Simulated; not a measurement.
# Au3In3Nd3, PBE: a self-consistent calculation at fixed positions

Program: an electronic-structure code (development build), plane waves with its own PAW datasets. The cell is strained, with displaced atoms. It was generated, and needn't be a real material.

## Input

Lengths are in Å, energies in eV and positions fractional. Keys for the starting density, mixing and convergence are left out.

```yaml
crystal:
  lattice:
    - [3.857115, 6.677412, -0.013109]
    - [-3.883779, 6.692807, -0.029732]
    - [0.008881, -0.013215, 4.125698]
  atoms:
    - { symbol: Au, position: [0.015937, 0.991497, 0.500236] }
    - { symbol: Au, position: [0.293578, 0.348926, 0.997713] }
    - { symbol: Au, position: [0.676455, 0.672096, 0.001931] }
    - { symbol: In, position: [0.27298, 0.764714, 0.948121] }
    - { symbol: In, position: [0.763242, 0.997006, 0.0271] }
    - { symbol: In, position: [0.006825, 0.254316, 0.967377] }
    - { symbol: Nd, position: [0.57338, 0.403204, 0.558042] }
    - { symbol: Nd, position: [0.402228, 0.010341, 0.503115] }
    - { symbol: Nd, position: [0.005383, 0.58342, 0.522614] }
kpoints:
  mp_grid: { grid: [3, 3, 4], shift: [0.0, 0.0, 0.0] }
magnetization:
  spin_polarized: false
scf:
  occupations: { method: fermi_dirac }
  lower_state_search: "off"
hamiltonian:
  pseudopotentials: { kind: paw }
  xc: pbe
basis:
  ecutwfc: 420
```

## Result

- Free energy: -78235.0923 eV per cell, -8692.7880 eV per atom (its zero depends on the PAW datasets)
- Energy extrapolated to zero smearing: -78234.1483 eV per cell
- Valence electrons: 138
- k-points at the start of the run: 19
- Spin: not polarised

Electrons near each atom are the smooth valence density's integral over a sphere (radii in Å: Au 1.40, In 1.40, Nd 1.40). The spheres may overlap, only waves up to 11 Å⁻¹ are summed, and the values aren't ionic charges.

| Atom | Electrons |
|---|---|
| Au 1 | 18.00 |
| Au 2 | 18.00 |
| Au 3 | 17.91 |
| In 4 | 11.61 |
| In 5 | 11.53 |
| In 6 | 11.61 |
| Nd 7 | 11.52 |
| Nd 8 | 11.55 |
| Nd 9 | 11.58 |

Long-wave Fourier components of the smooth valence density, as its integral over the cell times exp(-iG·r), in electrons:

| h k l | d, Å | Re | Im |
|---|---|---|---|
| 0 1 0 | 6.711 | 3.19 | 0.69 |
| 1 0 0 | 6.688 | 7.16 | -5.22 |
| 1 1 0 | 6.685 | -0.83 | -2.26 |
| 0 0 1 | 4.126 | 15.9 | 8.16 |
| 1 -1 0 | 3.870 | 23.1 | 4.12 |
| 1 2 0 | 3.869 | 26.6 | 0.33 |
| 2 1 0 | 3.856 | 15.4 | 0.23 |
| 0 1 -1 | 3.525 | -13.8 | 5.30 |
| 1 1 -1 | 3.521 | -18.0 | -6.91 |
| 1 0 1 | 3.512 | -6.15 | 1.75 |
| 1 0 -1 | 3.510 | -13.1 | 2.29 |
| 0 1 1 | 3.504 | -13.0 | -3.51 |
| 1 1 1 | 3.501 | -12.7 | 1.39 |
| 0 2 0 | 3.355 | 6.96 | 4.70 |

This state isn't known to be the ground state.
